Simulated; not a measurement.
# H4PtPr2, a composed functional: a self-consistent calculation at fixed positions

Program: an electronic-structure code (development build), plane waves with its own PAW datasets. The cell is a known structure type with other elements put in, at an estimated volume. It was generated, and needn't be a real material.

## Input

Lengths are in Å, energies in eV and positions fractional. Keys for the starting density, mixing and convergence are left out.

```yaml
crystal:
  lattice:
    - [-2.81239555, 2.81239555, 3.62889661]
    - [2.81239555, -2.81239555, 3.62889661]
    - [2.81239555, 2.81239555, -3.62889661]
  atoms:
    - { symbol: H, position: [0.214, 0.214, 0.428] }
    - { symbol: H, position: [0.214, 0.786, 0.0] }
    - { symbol: H, position: [0.786, 0.786, 0.572] }
    - { symbol: H, position: [0.786, 0.214, 0.0] }
    - { symbol: Pt, position: [0.0, 0.0, 0.0] }
    - { symbol: Pr, position: [0.75, 0.25, 0.5] }
    - { symbol: Pr, position: [0.25, 0.75, 0.5] }
kpoints:
  mp_grid: { grid: [4, 4, 5], shift: [0.5, 0.5, 0.0] }
magnetization:
  spin_polarized: false
scf:
  occupations: { method: fermi_dirac }
  lower_state_search: "off"
hamiltonian:
  pseudopotentials: { kind: paw }
  xc: { exchange: { rpbe: 0.22, slater: 0.78 }, correlation: pbesol }
basis:
  ecutwfc: 420
```

## Result

- Free energy: -25822.7072 eV per cell, -3688.9582 eV per atom (its zero depends on the PAW datasets)
- Energy extrapolated to zero smearing: -25822.1388 eV per cell
- Valence electrons: 48
- k-points at the start of the run: 26
- Spin: not polarised

Electrons near each atom are the smooth valence density's integral over a sphere (radii in Å: H 0.66, Pt 1.40, Pr 1.40). The spheres may overlap, only waves up to 11 Å⁻¹ are summed, and the values aren't ionic charges.

| Atom | Electrons |
|---|---|
| H 1 | 0.65 |
| H 2 | 0.65 |
| H 3 | 0.65 |
| H 4 | 0.65 |
| Pt 5 | 17.29 |
| Pr 6 | 10.35 |
| Pr 7 | 10.35 |

Long-wave Fourier components of the smooth valence density, as its integral over the cell times exp(-iG·r), in electrons:

| h k l | d, Å | Re | Im |
|---|---|---|---|
| 0 1 0 | 4.446 | 14.8 | 0.00 |
| 0 1 -1 | 4.446 | 14.8 | 0.00 |
| 1 0 0 | 4.446 | 14.8 | 0.00 |
| 1 0 -1 | 4.446 | 14.8 | 0.00 |
| 0 0 1 | 3.977 | -1.74 | 0.00 |
| 1 -1 0 | 3.977 | -1.74 | 0.00 |
| 1 1 -1 | 3.629 | 1.43 | 0.00 |
| 1 -1 1 | 2.812 | 18.3 | 0.00 |
| 1 -1 -1 | 2.812 | 18.3 | 0.00 |
| 0 2 -1 | 2.681 | 19.1 | 0.00 |
| 1 1 0 | 2.681 | 19.1 | 0.00 |
| 1 1 -2 | 2.681 | 19.1 | 0.00 |
| 2 0 -1 | 2.681 | 19.1 | 0.00 |
| 0 1 1 | 2.377 | 7.74 | 0.00 |

This state isn't known to be the ground state.
